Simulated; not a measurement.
# LiSbK2Se2, r2SCAN with spin-orbit coupling: a self-consistent calculation at fixed positions

Program: an electronic-structure code (development build), plane waves with its own PAW datasets. The cell is a crystal's, with a point defect. It was generated, and needn't be a real material.

## Input

Lengths are in Å, energies in eV and positions fractional. Keys for the starting density, mixing and convergence are left out.

```yaml
crystal:
  lattice:
    - [4.719974, -0.009511, -0.032485]
    - [-0.009511, 4.533252, -0.084877]
    - [-0.052075, -0.136062, 7.844598]
  atoms:
    - { symbol: Li, position: [0.77274, 0.224874, 0.980863] }
    - { symbol: Sb, position: [0.267695, 0.73489, 0.999134] }
    - { symbol: K, position: [0.244158, 0.218898, 0.622726] }
    - { symbol: K, position: [0.720567, 0.755086, 0.350091] }
    - { symbol: Se, position: [0.219865, 0.301883, 0.198171] }
    - { symbol: Se, position: [0.778614, 0.730074, 0.778758] }
kpoints:
  mp_grid: { grid: [4, 4, 3], shift: [0.5, 0.5, 0.5] }
magnetization:
  noncollinear: true
  spin_orbit: true
scf:
  occupations: { method: fermi_dirac }
hamiltonian:
  pseudopotentials: { kind: paw_fr }
  xc: r2scan
basis:
  ecutwfc: 500
```

## Result

- Free energy: -20730.7997 eV per cell, -3455.1333 eV per atom (its zero depends on the PAW datasets)
- Energy extrapolated to zero smearing: -20730.7337 eV per cell
- Valence electrons: 68
- k-points at the start of the run: 24
- Spin: spinor wavefunctions, with every site's spin moment under 0.01 μB

Electrons near each atom are the smooth valence density's integral over a sphere (radii in Å: Li 1.40, Sb 1.40, K 1.40, Se 1.40). The spheres may overlap, only waves up to 11 Å⁻¹ are summed, and the values aren't ionic charges.

| Atom | Electrons |
|---|---|
| Li 1 | 2.51 |
| Sb 2 | 13.10 |
| K 3 | 7.84 |
| K 4 | 7.85 |
| Se 5 | 15.07 |
| Se 6 | 15.01 |

Long-wave Fourier components of the smooth valence density, as its integral over the cell times exp(-iG·r), in electrons:

| h k l | d, Å | Re | Im |
|---|---|---|---|
| 0 0 1 | 7.840 | 13.4 | 0.10 |
| 1 0 0 | 4.720 | 3.03 | -9.54 |
| 0 1 0 | 4.531 | -5.26 | 10.2 |
| 1 0 -1 | 4.068 | 16.1 | -10.7 |
| 1 0 1 | 4.019 | -14.5 | -8.51 |
| 0 1 -1 | 3.986 | 11.3 | 4.84 |
| 0 0 2 | 3.920 | -11.1 | -2.95 |
| 0 1 1 | 3.863 | -17.5 | 10.6 |
| 1 -1 0 | 3.276 | 20.6 | 5.11 |
| 1 1 0 | 3.261 | -22.2 | 0.00 |
| 1 1 -1 | 3.050 | 11.0 | 1.29 |
| 1 -1 1 | 3.041 | -2.36 | 3.96 |
| 1 0 -2 | 3.036 | 16.6 | -8.75 |
| 0 1 -2 | 3.019 | 23.0 | 2.77 |

This state isn't known to be the ground state.
